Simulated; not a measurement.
# GaAs, PBE: a self-consistent calculation at fixed positions

Program: an electronic-structure code (development build), plane waves with its own PAW datasets. The cell is strained, with displaced atoms. It was generated, and needn't be a real material.

## Input

Lengths are in Å, energies in eV and positions fractional. Keys for the starting density, mixing and convergence are left out.

```yaml
crystal:
  lattice:
    - [-0.025912, 2.915368, 2.825671]
    - [2.742156, -0.029332, 2.829091]
    - [2.667894, 2.844526, 0.044929]
  atoms:
    - { symbol: Ga, position: [0.984444, 0.045599, 0.981536] }
    - { symbol: As, position: [0.297572, 0.255084, 0.20089] }
kpoints:
  mp_grid: { grid: [6, 6, 6], shift: [0.0, 0.5, 0.0] }
magnetization:
  spin_polarized: false
scf:
  occupations: { method: cold, width: 0.2326 }
  lower_state_search: "off"
hamiltonian:
  pseudopotentials: { kind: paw }
  xc: pbe
basis:
  ecutwfc: 420
```

## Result

- Free energy: -8639.5371 eV per cell, -4319.7686 eV per atom (its zero depends on the PAW datasets)
- Energy extrapolated to zero smearing: -8639.5372 eV per cell
- Valence electrons: 28
- k-points at the start of the run: 108
- Spin: not polarised

Electrons near each atom are the smooth valence density's integral over a sphere (radii in Å: Ga 1.40, As 1.40). The spheres may overlap, only waves up to 11 Å⁻¹ are summed, and the values aren't ionic charges.

| Atom | Electrons |
|---|---|
| Ga 1 | 12.23 |
| As 2 | 14.30 |

Long-wave Fourier components of the smooth valence density, as its integral over the cell times exp(-iG·r), in electrons:

| h k l | d, Å | Re | Im |
|---|---|---|---|
| 0 1 0 | 3.279 | 8.76 | -13.3 |
| 1 0 0 | 3.270 | 6.30 | -9.32 |
| 1 1 1 | 3.232 | 9.65 | 9.91 |
| 0 0 1 | 3.163 | 12.4 | -8.86 |
| 1 0 1 | 2.893 | -1.17 | 1.79 |
| 1 1 0 | 2.804 | -0.53 | 1.48 |
| 0 1 1 | 2.716 | -0.58 | -4.01 |
| 2 1 1 | 2.029 | 13.8 | -2.09 |
| 1 -1 0 | 2.017 | 13.4 | 0.74 |
| 0 1 -1 | 1.999 | 13.1 | -5.11 |
| 1 2 1 | 1.969 | 13.4 | -2.81 |
| 1 1 2 | 1.946 | 13.4 | 2.24 |
| 1 0 -1 | 1.934 | 12.4 | -4.02 |
| 2 0 1 | 1.751 | 7.60 | 7.78 |

This state isn't known to be the ground state.
